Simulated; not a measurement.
# Si2Rh4Ce2, PBE: a self-consistent calculation at fixed positions

Program: an electronic-structure code (development build), plane waves with its own PAW datasets. The cell matches entry 1533784 of the Crystallography Open Database, at 0.989 times its volume per atom.

## Input

Lengths are in Å, energies in eV and positions fractional. Keys for the starting density, mixing and convergence are left out.

```yaml
crystal:
  lattice:
    - [4.02588, 0.0, 0.0]
    - [2.01294, -8.831174, 0.0]
    - [0.0, 0.0, -4.05198]
  atoms:
    - { symbol: Si, position: [0.3203, 0.3594, 0.75] }
    - { symbol: Si, position: [0.6797, 0.6406, 0.25] }
    - { symbol: Rh, position: [0.75019, 0.49962, 0.75] }
    - { symbol: Rh, position: [0.24981, 0.50038, 0.25] }
    - { symbol: Ce, position: [0.09897, 0.80206, 0.75] }
    - { symbol: Ce, position: [0.90103, 0.19794, 0.25] }
    - { symbol: Rh, position: [0.45339, 0.09322, 0.75] }
    - { symbol: Rh, position: [0.54661, 0.90678, 0.25] }
kpoints:
  mp_grid: { grid: [5, 2, 5], shift: [0.5, 0.5, 0.0] }
magnetization:
  spin_polarized: false
scf:
  occupations: { method: fermi_dirac }
  lower_state_search: "off"
hamiltonian:
  pseudopotentials: { kind: paw }
  xc: pbe
basis:
  ecutwfc: 420
```

## Result

- Free energy: -40042.3467 eV per cell, -5005.2933 eV per atom (its zero depends on the PAW datasets)
- Energy extrapolated to zero smearing: -40042.1535 eV per cell
- Valence electrons: 100
- k-points at the start of the run: 15
- Spin: not polarised

Electrons near each atom are the smooth valence density's integral over a sphere (radii in Å: Si 1.40, Rh 1.40, Ce 1.40). The spheres may overlap, only waves up to 11 Å⁻¹ are summed, and the values aren't ionic charges.

| Atom | Electrons |
|---|---|
| Si 1 | 4.05 |
| Si 2 | 4.05 |
| Rh 3 | 16.62 |
| Rh 4 | 16.62 |
| Ce 5 | 9.34 |
| Ce 6 | 9.34 |
| Rh 7 | 16.45 |
| Rh 8 | 16.45 |

Long-wave Fourier components of the smooth valence density, as its integral over the cell times exp(-iG·r), in electrons:

| h k l | d, Å | Re | Im |
|---|---|---|---|
| 0 1 0 | 8.831 | -2.96 | 0.00 |
| 0 2 0 | 4.416 | 25.0 | 0.00 |
| 1 0 0 | 3.925 | -15.6 | 0.00 |
| 1 1 0 | 3.925 | -15.6 | 0.00 |
| 0 1 1 | 3.683 | 4.88 | 0.00 |
| 0 1 -1 | 3.683 | -4.88 | 0.00 |
| 1 2 0 | 3.323 | -15.3 | 0.00 |
| 1 -1 0 | 3.323 | -15.3 | 0.00 |
| 0 2 1 | 2.986 | 12.0 | 0.00 |
| 0 2 -1 | 2.986 | -12.0 | 0.00 |
| 0 3 0 | 2.944 | -30.6 | 0.00 |
| 1 0 1 | 2.819 | -8.08 | 0.00 |
| 1 0 -1 | 2.819 | 8.08 | 0.00 |
| 1 1 1 | 2.819 | 8.08 | 0.00 |

This state isn't known to be the ground state.
